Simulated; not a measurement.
# TlS2, r2SCAN: a self-consistent calculation at fixed positions

Program: an electronic-structure code (development build), plane waves with its own PAW datasets. The cell is a known structure type with other elements put in, at an estimated volume. It was generated, and needn't be a real material.

## Input

Lengths are in Å, energies in eV and positions fractional. Keys for the starting density, mixing and convergence are left out.

```yaml
crystal:
  lattice:
    - [3.768323, 0.0, 0.0]
    - [-1.884161, 3.263464, 0.0]
    - [0.0, -2.175639, 6.001756]
  atoms:
    - { symbol: Tl, position: [0.0, 0.0, 0.0] }
    - { symbol: S, position: [0.25, 0.5, 0.75] }
    - { symbol: S, position: [0.75, 0.5, 0.25] }
kpoints:
  mp_grid: { grid: [6, 6, 3], shift: [0.0, 0.5, 0.5] }
magnetization:
  spin_polarized: false
scf:
  occupations: { method: fermi_dirac }
  lower_state_search: "off"
hamiltonian:
  pseudopotentials: { kind: paw }
  xc: r2scan
basis:
  ecutwfc: 500
```

## Result

- Free energy: -13269.4581 eV per cell, -4423.1527 eV per atom (its zero depends on the PAW datasets)
- Energy extrapolated to zero smearing: -13269.3945 eV per cell
- Valence electrons: 25
- k-points at the start of the run: 33
- Spin: not polarised

Electrons near each atom are the smooth valence density's integral over a sphere (radii in Å: Tl 1.40, S 1.32). The spheres may overlap, only waves up to 11 Å⁻¹ are summed, and the values aren't ionic charges.

| Atom | Electrons |
|---|---|
| Tl 1 | 11.31 |
| S 2 | 5.15 |
| S 3 | 5.15 |

Long-wave Fourier components of the smooth valence density, as its integral over the cell times exp(-iG·r), in electrons:

| h k l | d, Å | Re | Im |
|---|---|---|---|
| 0 0 1 | 6.002 | 10.7 | 0.00 |
| 1 -1 0 | 3.211 | 7.35 | 0.00 |
| 1 0 0 | 3.211 | 7.35 | 0.00 |
| 0 1 -1 | 3.211 | 7.35 | 0.00 |
| 1 0 -1 | 3.068 | 1.67 | 0.00 |
| 0 1 0 | 3.068 | 1.68 | 0.00 |
| 1 -1 1 | 3.068 | 1.67 | 0.00 |
| 0 0 2 | 3.001 | 1.79 | 0.00 |
| 1 0 1 | 2.642 | 9.96 | 0.00 |
| 1 -1 -1 | 2.642 | 9.96 | 0.00 |
| 0 1 -2 | 2.642 | 9.96 | 0.00 |
| 0 1 1 | 2.418 | 5.17 | 0.00 |
| 1 -1 2 | 2.418 | 5.17 | 0.00 |
| 1 0 -2 | 2.418 | 5.17 | 0.00 |

This state isn't known to be the ground state.
